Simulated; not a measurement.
# AgHg2Ti, PBE: a self-consistent calculation at fixed positions

Program: an electronic-structure code (development build), plane waves with its own PAW datasets. The cell is strained, with displaced atoms. It was generated, and needn't be a real material.

## Input

Lengths are in Å, energies in eV and positions fractional. Keys for the starting density, mixing and convergence are left out.

```yaml
crystal:
  lattice:
    - [4.117549, -0.03994, -0.082043]
    - [-0.03994, 4.151108, 0.067434]
    - [-0.080264, 0.065971, 4.138525]
  atoms:
    - { symbol: Ag, position: [0.980332, 0.972614, 0.018547] }
    - { symbol: Hg, position: [0.021506, 0.452481, 0.519312] }
    - { symbol: Hg, position: [0.508949, 0.969604, 0.478074] }
    - { symbol: Ti, position: [0.480409, 0.458274, 0.959654] }
kpoints:
  mp_grid: { grid: [5, 4, 4], shift: [0.0, 0.5, 0.5] }
magnetization:
  spin_polarized: false
scf:
  occupations: { method: fermi_dirac }
  lower_state_search: "off"
hamiltonian:
  pseudopotentials: { kind: paw }
  xc: pbe
basis:
  ecutwfc: 420
```

## Result

- Free energy: -37716.1562 eV per cell, -9429.0390 eV per atom (its zero depends on the PAW datasets)
- Energy extrapolated to zero smearing: -37716.0875 eV per cell
- Valence electrons: 71
- k-points at the start of the run: 40
- Spin: not polarised

Electrons near each atom are the smooth valence density's integral over a sphere (radii in Å: Ag 1.40, Hg 1.40, Ti 1.40). The spheres may overlap, only waves up to 11 Å⁻¹ are summed, and the values aren't ionic charges.

| Atom | Electrons |
|---|---|
| Ag 1 | 18.23 |
| Hg 2 | 18.83 |
| Hg 3 | 18.81 |
| Ti 4 | 10.80 |

Long-wave Fourier components of the smooth valence density, as its integral over the cell times exp(-iG·r), in electrons:

| h k l | d, Å | Re | Im |
|---|---|---|---|
| 0 1 0 | 4.149 | 6.67 | -1.34 |
| 0 0 1 | 4.135 | -6.80 | 0.26 |
| 1 0 0 | 4.115 | 6.01 | -0.45 |
| 0 1 1 | 2.976 | 6.75 | -4.71 |
| 1 0 -1 | 2.975 | 4.83 | 1.71 |
| 1 -1 0 | 2.949 | -3.58 | 6.60 |
| 1 1 0 | 2.895 | -5.69 | 2.65 |
| 0 1 -1 | 2.883 | 3.71 | 7.71 |
| 1 0 1 | 2.861 | 6.09 | 1.54 |
| 1 -1 -1 | 2.460 | 35.5 | -8.59 |
| 1 1 -1 | 2.377 | 34.5 | 7.62 |
| 1 1 1 | 2.366 | 33.9 | 8.32 |
| 1 -1 1 | 2.346 | 33.5 | -7.15 |
| 0 2 0 | 2.075 | 27.0 | 13.1 |

This state isn't known to be the ground state.
